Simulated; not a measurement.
# PrF4, r2SCAN: a self-consistent calculation at fixed positions

Program: an electronic-structure code (development build), plane waves with its own PAW datasets. The system is an isolated atom, molecule or cluster in a periodic box.

## Input

Lengths are in Å, energies in eV and positions fractional. Keys for the starting density, mixing and convergence are left out.

```yaml
crystal:
  lattice:
    - [12.084394, 0.0, 0.0]
    - [0.0, 12.514559, 0.0]
    - [0.0, 0.0, 11.78521]
  atoms:
    - { symbol: Pr, position: [0.547901672, 0.491758464, 0.560606987], spin: 2 }
    - { symbol: F, position: [0.550971534, 0.495287112, 0.355714825] }
    - { symbol: F, position: [0.640102766, 0.665016237, 0.644285175] }
    - { symbol: F, position: [0.653091919, 0.334983763, 0.641408806] }
    - { symbol: F, position: [0.346908081, 0.48384098, 0.636996875] }
kpoints:
  mp_grid: { grid: [1, 1, 1], shift: [0.0, 0.0, 0.0] }
magnetization:
  spin_polarized: true
scf:
  occupations: { method: fermi_dirac }
hamiltonian:
  pseudopotentials: { kind: paw }
  xc: r2scan
basis:
  ecutwfc: 500
```

## Result

- Free energy: -10187.3735 eV per cell, -2037.4747 eV per atom (its zero depends on the PAW datasets)
- Energy extrapolated to zero smearing: -10187.2813 eV per cell
- Valence electrons: 41
- k-points at the start of the run: 1
- Spin: collinear
- Total spin moment of the cell: about 1.0 μB

Electrons near each atom are the smooth valence density's integral over a sphere (radii in Å: Pr 1.40, F 0.96). The spheres may overlap, only waves up to 11 Å⁻¹ are summed, and the values aren't ionic charges. The spin moments are the program's own, from other spheres that don't overlap.

| Atom | Electrons | Spin moment, μB |
|---|---|---|
| Pr 1 | 10.02 | 1.88 |
| F 2 | 6.60 | -0.12 |
| F 3 | 6.53 | -0.34 |
| F 4 | 6.56 | -0.24 |
| F 5 | 6.54 | -0.30 |

Long-wave Fourier components of the smooth valence density, as its integral over the cell times exp(-iG·r), in electrons:

| h k l | d, Å | Re | Im |
|---|---|---|---|
| 0 1 0 | 12.515 | -32.8 | -1.55 |
| 1 0 0 | 12.084 | -30.2 | 11.1 |
| 0 0 1 | 11.785 | -28.3 | 15.1 |
| 1 1 0 | 8.693 | 25.1 | -4.54 |
| 1 -1 0 | 8.693 | 25.2 | -6.03 |
| 0 1 1 | 8.580 | 23.7 | -8.03 |
| 0 1 -1 | 8.580 | 22.6 | 10.4 |
| 1 0 1 | 8.437 | 17.6 | -15.6 |
| 1 0 -1 | 8.437 | 25.1 | 0.63 |
| 1 1 1 | 6.996 | -18.8 | 7.62 |
| 1 1 -1 | 6.996 | -17.6 | -1.14 |
| 1 -1 1 | 6.996 | -18.6 | 9.41 |
| 1 -1 -1 | 6.996 | -17.5 | -0.32 |
| 0 2 0 | 6.257 | 16.5 | 2.82 |

This state isn't known to be the ground state.
